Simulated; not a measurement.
# H2Br2, r2SCAN: a self-consistent calculation at fixed positions

Program: an electronic-structure code (development build), plane waves with its own PAW datasets. The cell is strained, with displaced atoms. It was generated, and needn't be a real material.

## Input

Lengths are in Å, energies in eV and positions fractional. Keys for the starting density, mixing and convergence are left out.

```yaml
crystal:
  lattice:
    - [-2.774775, -0.022436, 3.064418]
    - [-0.085653, -5.663769, -0.034974]
    - [2.806601, 0.060562, 3.092708]
  atoms:
    - { symbol: H, position: [0.958534, 0.834825, 0.077544] }
    - { symbol: H, position: [0.085272, 0.33212, 0.944047] }
    - { symbol: Br, position: [0.738719, 0.990884, 0.250207] }
    - { symbol: Br, position: [0.232471, 0.5055, 0.757471] }
kpoints:
  mp_grid: { grid: [5, 3, 4], shift: [0.0, 0.5, 0.5] }
magnetization:
  spin_polarized: false
scf:
  occupations: { method: fermi_dirac }
  lower_state_search: "off"
hamiltonian:
  pseudopotentials: { kind: paw }
  xc: r2scan
basis:
  ecutwfc: 500
```

## Result

- Free energy: -5618.6086 eV per cell, -1404.6521 eV per atom (its zero depends on the PAW datasets)
- Energy extrapolated to zero smearing: -5618.6086 eV per cell
- Valence electrons: 16
- k-points at the start of the run: 30
- Spin: not polarised

Electrons near each atom are the smooth valence density's integral over a sphere (radii in Å: H 0.66, Br 1.40). The spheres may overlap, only waves up to 11 Å⁻¹ are summed, and the values aren't ionic charges.

| Atom | Electrons |
|---|---|
| H 1 | 0.72 |
| H 2 | 0.73 |
| Br 3 | 6.24 |
| Br 4 | 6.25 |

Long-wave Fourier components of the smooth valence density, as its integral over the cell times exp(-iG·r), in electrons:

| h k l | d, Å | Re | Im |
|---|---|---|---|
| 0 1 0 | 5.662 | 0.00 | 0.49 |
| 0 0 1 | 4.155 | 1.51 | -0.09 |
| 1 0 0 | 4.114 | 1.48 | -0.08 |
| 0 1 -1 | 3.399 | -0.74 | 7.23 |
| 1 1 0 | 3.350 | -1.10 | 7.09 |
| 1 -1 0 | 3.306 | -0.02 | 6.89 |
| 0 1 1 | 3.302 | 0.39 | -6.94 |
| 1 0 1 | 3.078 | 6.87 | 0.14 |
| 0 2 0 | 2.831 | 4.63 | 1.15 |
| 1 0 -1 | 2.790 | -4.29 | -0.62 |
| 1 -1 1 | 2.718 | -0.01 | -0.20 |
| 1 1 1 | 2.691 | -0.01 | 0.19 |
| 1 1 -1 | 2.533 | -0.45 | 0.52 |
| 1 -1 -1 | 2.473 | 0.41 | 0.69 |

This state isn't known to be the ground state.
